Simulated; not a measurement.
# O3LaMn, a composed functional: a self-consistent calculation at fixed positions

Program: an electronic-structure code (development build), plane waves with its own PAW datasets. The cell is a known structure type with other elements put in, at an estimated volume. It was generated, and needn't be a real material.

## Input

Lengths are in Å, energies in eV and positions fractional. Keys for the starting density, mixing and convergence are left out.

```yaml
crystal:
  lattice:
    - [3.93529, 0.0, 0.0]
    - [0.0, 3.93529, 0.0]
    - [0.0, 0.0, 3.93529]
  atoms:
    - { symbol: O, position: [0.5, 0.5, 0.0] }
    - { symbol: O, position: [0.0, 0.5, 0.5] }
    - { symbol: O, position: [0.5, 0.0, 0.5] }
    - { symbol: La, position: [0.0, 0.0, 0.0] }
    - { symbol: Mn, position: [0.5, 0.5, 0.5], spin: 4.5 }
kpoints:
  mp_grid: { grid: [3, 3, 3], shift: [0, 0, 0] }
magnetization:
  spin_polarized: true
scf:
  occupations: { method: fermi_dirac }
hamiltonian:
  pseudopotentials: { kind: paw }
  xc: { preset: r2scan0, exx: 0.147 }
basis:
  ecutwfc: 500
```

## Result

The hybrid ran on the mesh above. Its free energy and density were then corrected to a 5×5×5 mesh, by adding the change that an r2SCAN run showed between the two meshes.

- Free energy: -11879.6112 eV per cell, -2375.9222 eV per atom (its zero depends on the PAW datasets)
- Valence electrons: 44
- k-points at the start of the run: 4
- Spin: collinear
- Total spin moment of the cell: about 4.1 μB

Electrons near each atom are the smooth valence density's integral over a sphere (radii in Å: O 0.95, La 1.40, Mn 1.40). The spheres may overlap, only waves up to 11 Å⁻¹ are summed, and the values aren't ionic charges. The spin moments are the program's own, from other spheres that don't overlap.

| Atom | Electrons | Spin moment, μB |
|---|---|---|
| O 1 | 5.76 | -0.01 |
| O 2 | 5.76 | -0.01 |
| O 3 | 5.76 | -0.01 |
| La 4 | 7.98 | 0.01 |
| Mn 5 | 15.27 | 3.49 |

Long-wave Fourier components of the smooth valence density, as its integral over the cell times exp(-iG·r), in electrons:

| h k l | d, Å | Re | Im |
|---|---|---|---|
| 0 0 1 | 3.935 | -11.2 | 0.00 |
| 0 1 0 | 3.935 | -11.2 | 0.00 |
| 1 0 0 | 3.935 | -11.2 | 0.00 |
| 0 1 1 | 2.783 | 8.90 | 0.00 |
| 0 1 -1 | 2.783 | 8.90 | 0.00 |
| 1 0 1 | 2.783 | 8.90 | 0.00 |
| 1 0 -1 | 2.783 | 8.90 | 0.00 |
| 1 1 0 | 2.783 | 8.90 | 0.00 |
| 1 -1 0 | 2.783 | 8.90 | 0.00 |
| 1 1 1 | 2.272 | 4.49 | 0.00 |
| 1 1 -1 | 2.272 | 4.49 | 0.00 |
| 1 -1 1 | 2.272 | 4.49 | 0.00 |
| 1 -1 -1 | 2.272 | 4.49 | 0.00 |
| 0 0 2 | 1.968 | 17.6 | 0.00 |

This state isn't known to be the ground state.
